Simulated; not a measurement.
# Mg4N8Be8, PBE: a self-consistent calculation at fixed positions

Program: an electronic-structure code (development build), plane waves with its own PAW datasets. The cell is strained, with displaced atoms. It was generated, and needn't be a real material.

## Input

Lengths are in Å, energies in eV and positions fractional. Keys for the starting density, mixing and convergence are left out.

```yaml
crystal:
  lattice:
    - [4.503253, 2.598089, -0.018304]
    - [-3.049957, 5.278951, -0.04687]
    - [1.493554, 2.574744, 5.176378]
  atoms:
    - { symbol: Mg, position: [0.941953, 0.027283, 0.013535] }
    - { symbol: Mg, position: [0.023531, 0.543395, 0.998018] }
    - { symbol: Mg, position: [0.509597, 0.717715, 0.980171] }
    - { symbol: Mg, position: [0.495468, 0.240248, 0.968118] }
    - { symbol: "N", position: [0.976176, 0.173009, 0.308505] }
    - { symbol: "N", position: [0.052304, 0.666177, 0.278057] }
    - { symbol: "N", position: [0.519103, 0.926862, 0.278927] }
    - { symbol: "N", position: [0.491789, 0.435145, 0.329343] }
    - { symbol: "N", position: [0.495542, 0.562125, 0.739362] }
    - { symbol: "N", position: [0.408615, 0.092797, 0.716093] }
    - { symbol: "N", position: [5.1e-05, 0.346039, 0.673978] }
    - { symbol: "N", position: [0.007863, 0.748063, 0.685105] }
    - { symbol: Be, position: [0.373643, 0.862741, 0.612572] }
    - { symbol: Be, position: [0.354541, 0.319816, 0.659404] }
    - { symbol: Be, position: [0.854099, 0.095022, 0.612554] }
    - { symbol: Be, position: [0.837299, 0.578739, 0.625077] }
    - { symbol: Be, position: [0.158779, 0.416084, 0.385678] }
    - { symbol: Be, position: [0.17079, 0.887324, 0.368508] }
    - { symbol: Be, position: [0.681091, 0.629505, 0.341515] }
    - { symbol: Be, position: [0.650781, 0.180261, 0.314633] }
kpoints:
  mp_grid: { grid: [4, 3, 4], shift: [0.0, 0.0, 0.5] }
magnetization:
  spin_polarized: false
scf:
  occupations: { method: gaussian, width: 0.0306 }
  lower_state_search: "off"
hamiltonian:
  pseudopotentials: { kind: paw }
  xc: pbe
basis:
  ecutwfc: 420
```

## Result

- Free energy: -11521.8741 eV per cell, -576.0937 eV per atom (its zero depends on the PAW datasets)
- Energy extrapolated to zero smearing: -11521.8741 eV per cell
- Valence electrons: 96
- k-points at the start of the run: 24
- Spin: not polarised

Electrons near each atom are the smooth valence density's integral over a sphere (radii in Å: Mg 1.40, N 1.02, Be 1.31). The spheres may overlap, only waves up to 11 Å⁻¹ are summed, and the values aren't ionic charges.

| Atom | Electrons |
|---|---|
| Mg 1 | 9.47 |
| Mg 2 | 9.65 |
| Mg 3 | 9.59 |
| Mg 4 | 9.48 |
| N 5 | 5.04 |
| N 6 | 5.11 |
| N 7 | 5.08 |
| N 8 | 5.19 |
| N 9 | 5.11 |
| N 10 | 5.15 |
| N 11 | 5.14 |
| N 12 | 5.07 |
| Be 13 | 3.21 |
| Be 14 | 4.47 |
| Be 15 | 2.93 |
| Be 16 | 4.67 |
| Be 17 | 4.49 |
| Be 18 | 3.58 |
| Be 19 | 3.29 |
| Be 20 | 3.37 |

Long-wave Fourier components of the smooth valence density, as the integral over the cell of the density times exp(-iG·r), in electrons:

| h k l | d, Å | Re | Im |
|---|---|---|---|
| 0 1 0 | 5.874 | -4.80 | 0.48 |
| 0 0 1 | 5.197 | 16.9 | 1.84 |
| 1 0 0 | 4.663 | -0.25 | -1.07 |
| 1 0 1 | 4.637 | -0.01 | -0.57 |
| 0 1 1 | 4.542 | 1.75 | -1.26 |
| 1 -1 0 | 3.884 | -1.35 | 1.31 |
| 1 1 1 | 3.874 | 2.34 | 0.57 |
| 0 1 -1 | 3.460 | -0.44 | 5.29 |
| 1 1 0 | 3.457 | -0.13 | 4.87 |
| 1 -1 1 | 3.443 | 6.25 | 4.49 |
| 0 2 0 | 2.937 | -0.80 | -12.8 |
| 0 2 1 | 2.913 | 2.43 | -14.5 |
| 1 0 -1 | 2.892 | -4.29 | 5.06 |
| 1 0 2 | 2.874 | 1.60 | -6.03 |

This state isn't known to be the ground state.
